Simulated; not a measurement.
# Zr2Cs4Cl11, a composed functional: a self-consistent calculation at fixed positions

Program: an electronic-structure code (development build), plane waves with its own PAW datasets. The cell is a crystal's, with a point defect. It was generated, and needn't be a real material.

## Input

Lengths are in Å, energies in eV and positions fractional. Keys for the starting density, mixing and convergence are left out.

```yaml
crystal:
  lattice:
    - [-4.993617, -0.029197, 5.238304]
    - [5.147433, -0.230466, 5.39212]
    - [-0.201269, 10.624769, -0.259663]
  atoms:
    - { symbol: Zr, position: [0.991398, 0.996229, 0.002893] }
    - { symbol: Zr, position: [0.49412, 0.497868, 0.487985] }
    - { symbol: Cs, position: [0.987559, 0.508053, 0.256845] }
    - { symbol: Cs, position: [0.519508, 0.994024, 0.766962] }
    - { symbol: Cs, position: [0.014087, 0.505304, 0.750938] }
    - { symbol: Cs, position: [0.502292, 0.977322, 0.247871] }
    - { symbol: Cl, position: [0.263503, 0.726214, 0.509702] }
    - { symbol: Cl, position: [0.780634, 0.227377, 0.981504] }
    - { symbol: Cl, position: [0.980374, 0.033714, 0.226487] }
    - { symbol: Cl, position: [0.485086, 0.503504, 0.74329] }
    - { symbol: Cl, position: [0.230174, 0.772441, 0.008135] }
    - { symbol: Cl, position: [0.970799, 0.991527, 0.767887] }
    - { symbol: Cl, position: [0.511375, 0.501162, 0.276607] }
    - { symbol: Cl, position: [0.273474, 0.231468, 0.999601] }
    - { symbol: Cl, position: [0.731469, 0.758034, 0.501043] }
    - { symbol: Cl, position: [0.246651, 0.271693, 0.495232] }
    - { symbol: Cl, position: [0.757291, 0.809268, 0.991995] }
kpoints:
  mp_grid: { grid: [3, 3, 2], shift: [0.0, 0.0, 0.0] }
magnetization:
  spin_polarized: false
scf:
  occupations: { method: fermi_dirac }
  lower_state_search: "off"
hamiltonian:
  pseudopotentials: { kind: paw }
  xc: { exchange: r2scan, correlation: pbesol }
total_charge: 2
basis:
  ecutwfc: 500
```

## Result

- Free energy: -43182.8072 eV per cell, -2540.1651 eV per atom (its zero depends on the PAW datasets)
- Energy extrapolated to zero smearing: -43182.6527 eV per cell
- Valence electrons: 135
- k-points at the start of the run: 10
- Spin: not polarised

Electrons near each atom are the smooth valence density's integral over a sphere (radii in Å: Zr 1.40, Cs 1.40, Cl 1.28). The spheres may overlap, only waves up to 11 Å⁻¹ are summed, and the values aren't ionic charges.

| Atom | Electrons |
|---|---|
| Zr 1 | 10.22 |
| Zr 2 | 9.87 |
| Cs 3 | 6.67 |
| Cs 4 | 6.68 |
| Cs 5 | 6.67 |
| Cs 6 | 6.67 |
| Cl 7 | 6.25 |
| Cl 8 | 6.31 |
| Cl 9 | 6.28 |
| Cl 10 | 6.16 |
| Cl 11 | 6.28 |
| Cl 12 | 6.21 |
| Cl 13 | 6.32 |
| Cl 14 | 6.12 |
| Cl 15 | 6.19 |
| Cl 16 | 6.21 |
| Cl 17 | 6.36 |

Long-wave Fourier components of the smooth valence density, as its integral over the cell times exp(-iG·r), in electrons:

| h k l | d, Å | Re | Im |
|---|---|---|---|
| 0 0 1 | 10.610 | 7.79 | 0.20 |
| 0 1 0 | 7.436 | 3.29 | 7.24 |
| 1 0 0 | 7.229 | 0.20 | -3.63 |
| 0 1 -1 | 6.272 | 29.7 | -7.02 |
| 1 0 -1 | 5.990 | 23.0 | 6.64 |
| 1 0 1 | 5.958 | 22.7 | 7.57 |
| 0 1 1 | 5.921 | 27.7 | -5.56 |
| 1 1 0 | 5.309 | 10.9 | 5.06 |
| 0 0 2 | 5.305 | 11.2 | 4.63 |
| 1 -1 0 | 5.066 | 22.0 | 8.73 |
| 1 1 -1 | 4.841 | 10.6 | 2.06 |
| 1 1 1 | 4.659 | 1.33 | 1.60 |
| 1 -1 1 | 4.640 | -6.92 | -2.90 |
| 1 -1 -1 | 4.506 | -4.25 | -1.00 |

This state isn't known to be the ground state.
